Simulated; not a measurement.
# Pb3Lu, PBE0 with spin-orbit coupling: a self-consistent calculation at fixed positions

Program: an electronic-structure code (development build), plane waves with its own PAW datasets. The cell is strained, with displaced atoms. It was generated, and needn't be a real material.

## Input

Lengths are in Å, energies in eV and positions fractional. Keys for the starting density, mixing and convergence are left out.

```yaml
crystal:
  lattice:
    - [4.99768, -0.062913, 0.019153]
    - [-0.062913, 4.677288, 0.010223]
    - [0.019153, 0.010223, 4.676676]
  atoms:
    - { symbol: Pb, position: [0.038762, 0.464959, 0.419623] }
    - { symbol: Pb, position: [0.459917, 0.966889, 0.484342] }
    - { symbol: Pb, position: [0.530511, 0.494887, 0.017322] }
    - { symbol: Lu, position: [0.930963, 0.007444, 0.930708] }
kpoints:
  mp_grid: { grid: [2, 2, 2], shift: [0, 0, 0] }
magnetization:
  noncollinear: true
  spin_orbit: true
scf:
  occupations: { method: fermi_dirac }
hamiltonian:
  pseudopotentials: { kind: paw_fr }
  xc: pbe0
basis:
  ecutwfc: 420
```

## Result

The hybrid ran on the mesh above. Its free energy and density were then corrected to a 4×4×4 mesh, by adding the change that a PBE run showed between the two meshes.

- Free energy: -50484.7287 eV per cell, -12621.1822 eV per atom (its zero depends on the PAW datasets)
- Valence electrons: 67
- k-points at the start of the run: 8
- Spin: spinor wavefunctions, with every site's spin moment under 0.01 μB

Electrons near each atom are the smooth valence density's integral over a sphere (radii in Å: Pb 1.40, Lu 1.40). The spheres may overlap, only waves up to 11 Å⁻¹ are summed, and the values aren't ionic charges.

| Atom | Electrons |
|---|---|
| Pb 1 | 12.17 |
| Pb 2 | 12.13 |
| Pb 3 | 12.17 |
| Lu 4 | 22.74 |

Long-wave Fourier components of the smooth valence density, as its integral over the cell times exp(-iG·r), in electrons:

| h k l | d, Å | Re | Im |
|---|---|---|---|
| 1 0 0 | 4.996 | 8.58 | 5.69 |
| 0 0 1 | 4.676 | 9.61 | 1.50 |
| 0 1 0 | 4.676 | 10.2 | -1.45 |
| 1 -1 0 | 3.459 | 8.39 | 10.1 |
| 1 0 1 | 3.428 | 3.39 | 17.3 |
| 1 0 -1 | 3.401 | 11.9 | 7.78 |
| 1 1 0 | 3.370 | 9.13 | 1.99 |
| 0 1 1 | 3.314 | 6.70 | 10.4 |
| 0 1 -1 | 3.299 | 7.45 | -12.7 |
| 1 -1 1 | 2.784 | 30.2 | 12.0 |
| 1 -1 -1 | 2.778 | 33.9 | -6.07 |
| 1 1 1 | 2.746 | 29.3 | 16.8 |
| 1 1 -1 | 2.723 | 34.9 | -2.11 |
| 2 0 0 | 2.498 | 26.0 | 9.38 |

This state isn't known to be the ground state.
